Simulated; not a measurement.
# Mo2As4, a composed functional: a self-consistent calculation at fixed positions

Program: an electronic-structure code (development build), plane waves with its own PAW datasets. The cell is strained, with displaced atoms. It was generated, and needn't be a real material.

## Input

Lengths are in Å, energies in eV and positions fractional. Keys for the starting density, mixing and convergence are left out.

```yaml
crystal:
  lattice:
    - [-0.074875, 3.211064, 0.000211]
    - [4.670029, -1.708395, -0.057753]
    - [-0.71887, 1.622132, -6.727296]
  atoms:
    - { symbol: Mo, position: [0.892442, 0.395832, 0.699753] }
    - { symbol: Mo, position: [0.149758, 0.620876, 0.285862] }
    - { symbol: As, position: [0.119331, 0.236558, 0.995174] }
    - { symbol: As, position: [0.841192, 0.714456, 0.040882] }
    - { symbol: As, position: [0.614494, 0.81164, 0.614455] }
    - { symbol: As, position: [0.437503, 0.195329, 0.384542] }
kpoints:
  mp_grid: { grid: [4, 2, 2], shift: [0, 0, 0] }
magnetization:
  spin_polarized: false
scf:
  occupations: { method: fermi_dirac }
hamiltonian:
  pseudopotentials: { kind: paw }
  xc:
    exchange: pbe
    correlation: pbe
    exx: { coeff: 0.396, omega: 0.278 }
basis:
  ecutwfc: 420
```

## Result

The hybrid ran on the mesh above. Its free energy and density were then corrected to a 6×4×3 mesh, by adding the change that a PBE run showed between the two meshes.

- Free energy: -29351.0126 eV per cell, -4891.8354 eV per atom (its zero depends on the PAW datasets)
- Valence electrons: 88
- k-points at the start of the run: 12
- Spin: not polarised

Electrons near each atom are the smooth valence density's integral over a sphere (radii in Å: Mo 1.40, As 1.40). The spheres may overlap, only waves up to 11 Å⁻¹ are summed, and the values aren't ionic charges.

| Atom | Electrons |
|---|---|
| Mo 1 | 12.69 |
| Mo 2 | 13.01 |
| As 3 | 14.24 |
| As 4 | 14.55 |
| As 5 | 14.16 |
| As 6 | 14.17 |

Long-wave Fourier components of the smooth valence density, as its integral over the cell times exp(-iG·r), in electrons:

| h k l | d, Å | Re | Im |
|---|---|---|---|
| 0 0 1 | 6.735 | -0.19 | -3.42 |
| 0 1 0 | 4.611 | -9.10 | 0.46 |
| 0 1 -1 | 3.972 | -4.88 | -0.70 |
| 0 1 1 | 3.657 | -2.95 | 0.40 |
| 0 0 2 | 3.368 | 8.00 | -5.96 |
| 1 -1 1 | 3.017 | 2.06 | 0.28 |
| 1 -1 0 | 2.978 | 2.93 | 0.25 |
| 1 0 0 | 2.935 | 6.40 | 2.87 |
| 1 0 1 | 2.901 | 7.17 | 0.36 |
| 0 1 -2 | 2.842 | -9.19 | -4.12 |
| 0 1 2 | 2.612 | 25.8 | -0.41 |
| 1 -1 2 | 2.573 | 36.6 | -4.54 |
| 1 0 -1 | 2.521 | 32.5 | -1.83 |
| 1 -1 -1 | 2.502 | 25.0 | -0.38 |

This state isn't known to be the ground state.
